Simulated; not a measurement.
# Os6Cr2Cs2, r2SCAN: a self-consistent calculation at fixed positions

Program: an electronic-structure code (development build), plane waves with its own PAW datasets. The cell is a known structure type with other elements put in, at an estimated volume. It was generated, and needn't be a real material.

## Input

Lengths are in Å, energies in eV and positions fractional. Keys for the starting density, mixing and convergence are left out.

```yaml
crystal:
  lattice:
    - [3.305525, 5.725337, 0.0]
    - [-3.305525, 5.725337, 0.0]
    - [0.0, 0.0, 5.668357]
  atoms:
    - { symbol: Os, position: [0.1614, 0.6772, 0.2715] }
    - { symbol: Os, position: [0.3228, 0.8386, 0.7715] }
    - { symbol: Os, position: [0.1614, 0.1614, 0.2715] }
    - { symbol: Os, position: [0.8386, 0.3228, 0.7715] }
    - { symbol: Os, position: [0.6772, 0.1614, 0.2715] }
    - { symbol: Os, position: [0.8386, 0.8386, 0.7715] }
    - { symbol: Cr, position: [0.0, 0.0, 0.9954] }
    - { symbol: Cr, position: [0.0, 0.0, 0.4954] }
    - { symbol: Cs, position: [0.3333, 0.3334, 0.75] }
    - { symbol: Cs, position: [0.6666, 0.6667, 0.25] }
kpoints:
  mp_grid: { grid: [3, 3, 3], shift: [0.0, 0.0, 0.5] }
magnetization:
  spin_polarized: false
scf:
  occupations: { method: fermi_dirac }
  lower_state_search: "off"
hamiltonian:
  pseudopotentials: { kind: paw }
  xc: r2scan
basis:
  ecutwfc: 500
```

## Result

- Free energy: -86501.8313 eV per cell, -8650.1831 eV per atom (its zero depends on the PAW datasets)
- Energy extrapolated to zero smearing: -86501.6527 eV per cell
- Valence electrons: 142
- k-points at the start of the run: 10
- Spin: not polarised

Electrons near each atom are the smooth valence density's integral over a sphere (radii in Å: Os 1.40, Cr 1.40, Cs 1.40). The spheres may overlap, only waves up to 11 Å⁻¹ are summed, and the values aren't ionic charges.

| Atom | Electrons |
|---|---|
| Os 1 | 14.71 |
| Os 2 | 14.71 |
| Os 3 | 14.71 |
| Os 4 | 14.71 |
| Os 5 | 14.71 |
| Os 6 | 14.71 |
| Cr 7 | 14.84 |
| Cr 8 | 14.84 |
| Cs 9 | 6.79 |
| Cs 10 | 6.79 |

Long-wave Fourier components of the smooth valence density, as its integral over the cell times exp(-iG·r), in electrons:

| h k l | d, Å | Re | Im |
|---|---|---|---|
| 1 0 0 | 5.725 | 34.9 | 0.00 |
| 0 1 0 | 5.725 | 34.9 | 0.00 |
| 1 1 0 | 5.725 | 34.9 | 0.00 |
| 0 1 1 | 4.028 | -9.96 | 2.50 |
| 0 1 -1 | 4.028 | 9.96 | 2.51 |
| 1 0 1 | 4.028 | -9.96 | 2.51 |
| 1 0 -1 | 4.028 | 9.96 | 2.50 |
| 1 1 1 | 4.028 | 9.95 | -2.50 |
| 1 1 -1 | 4.028 | -9.95 | -2.50 |
| 1 -1 0 | 3.305 | 7.30 | 0.00 |
| 2 1 0 | 3.305 | 7.30 | 0.00 |
| 1 2 0 | 3.305 | 7.30 | 0.00 |
| 2 0 0 | 2.863 | -10.2 | 0.00 |
| 0 2 0 | 2.863 | -10.2 | 0.00 |

This state isn't known to be the ground state.
